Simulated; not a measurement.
# BiKO6Li6, a composed functional: a self-consistent calculation at fixed positions

Program: an electronic-structure code (development build), plane waves with its own PAW datasets. The cell is a slab in vacuum. It was generated, and needn't be a real material.

## Input

Lengths are in Å, energies in eV and positions fractional. Keys for the starting density, mixing and convergence are left out.

```yaml
crystal:
  lattice:
    - [5.470178, 0.0, 0.0]
    - [-1.05648, 5.466268, 0.0]
    - [0.0, 0.0, 21.932662]
  atoms:
    - { symbol: Bi, position: [0.921137, 0.903161, 0.45714327] }
    - { symbol: K, position: [0.349937, 0.32161, 0.57378338] }
    - { symbol: O, position: [0.149932, 0.758693, 0.52225873] }
    - { symbol: O, position: [0.225214, 0.210462, 0.43325534] }
    - { symbol: O, position: [0.784063, 0.140453, 0.52053229] }
    - { symbol: O, position: [0.701025, 0.08341, 0.39431372] }
    - { symbol: O, position: [0.095737, 0.716989, 0.38754986] }
    - { symbol: O, position: [0.64799, 0.602393, 0.47665989] }
    - { symbol: Li, position: [0.603179, 0.290016, 0.45590795] }
    - { symbol: Li, position: [0.869588, 0.480631, 0.53768339] }
    - { symbol: Li, position: [0.168704, 0.751795, 0.61245014] }
    - { symbol: Li, position: [0.274512, 0.598123, 0.45725892] }
    - { symbol: Li, position: [0.83453, 0.101832, 0.61230371] }
    - { symbol: Li, position: [0.559224, 0.831867, 0.5298817] }
kpoints:
  mp_grid: { grid: [4, 4, 1], shift: [0.5, 0.0, 0.0] }
magnetization:
  spin_polarized: false
scf:
  occupations: { method: fermi_dirac }
  lower_state_search: "off"
hamiltonian:
  pseudopotentials: { kind: paw }
  xc: { exchange: r2scan, correlation: pbe }
efield:
  axis: 3
  dipole_correction: true
basis:
  ecutwfc: 500
```

## Result

- Free energy: -18589.1150 eV per cell, -1327.7939 eV per atom (its zero depends on the PAW datasets)
- Energy extrapolated to zero smearing: -18588.9662 eV per cell
- Valence electrons: 78
- k-points at the start of the run: 8
- Spin: not polarised

Electrons near each atom are the smooth valence density's integral over a sphere (radii in Å: Bi 1.40, K 1.40, O 0.95, Li 1.40). The spheres may overlap, only waves up to 11 Å⁻¹ are summed, and the values aren't ionic charges.

| Atom | Electrons |
|---|---|
| Bi 1 | 12.95 |
| K 2 | 7.86 |
| O 3 | 5.71 |
| O 4 | 5.46 |
| O 5 | 5.73 |
| O 6 | 5.40 |
| O 7 | 5.40 |
| O 8 | 5.77 |
| Li 9 | 3.98 |
| Li 10 | 3.50 |
| Li 11 | 2.69 |
| Li 12 | 3.47 |
| Li 13 | 2.60 |
| Li 14 | 3.61 |

Long-wave Fourier components of the smooth valence density, as its integral over the cell times exp(-iG·r), in electrons:

| h k l | d, Å | Re | Im |
|---|---|---|---|
| 0 0 1 | 21.933 | -70.4 | -5.98 |
| 0 0 2 | 10.966 | 51.2 | 10.3 |
| 0 0 3 | 7.311 | -27.8 | -11.7 |
| 0 0 4 | 5.483 | 8.28 | 9.80 |
| 0 1 0 | 5.466 | 9.06 | 4.09 |
| 1 0 0 | 5.371 | 10.5 | 3.70 |
| 0 1 1 | 5.304 | -4.67 | -7.91 |
| 0 1 -1 | 5.304 | -10.9 | 0.10 |
| 1 0 1 | 5.217 | -6.50 | -7.65 |
| 1 0 -1 | 5.217 | -11.8 | -0.43 |
| 0 1 2 | 4.892 | -0.59 | 10.6 |
| 0 1 -2 | 4.892 | 9.74 | -3.17 |
| 1 0 2 | 4.823 | 1.29 | 11.2 |
| 1 0 -2 | 4.823 | 10.3 | -1.15 |

This state isn't known to be the ground state.
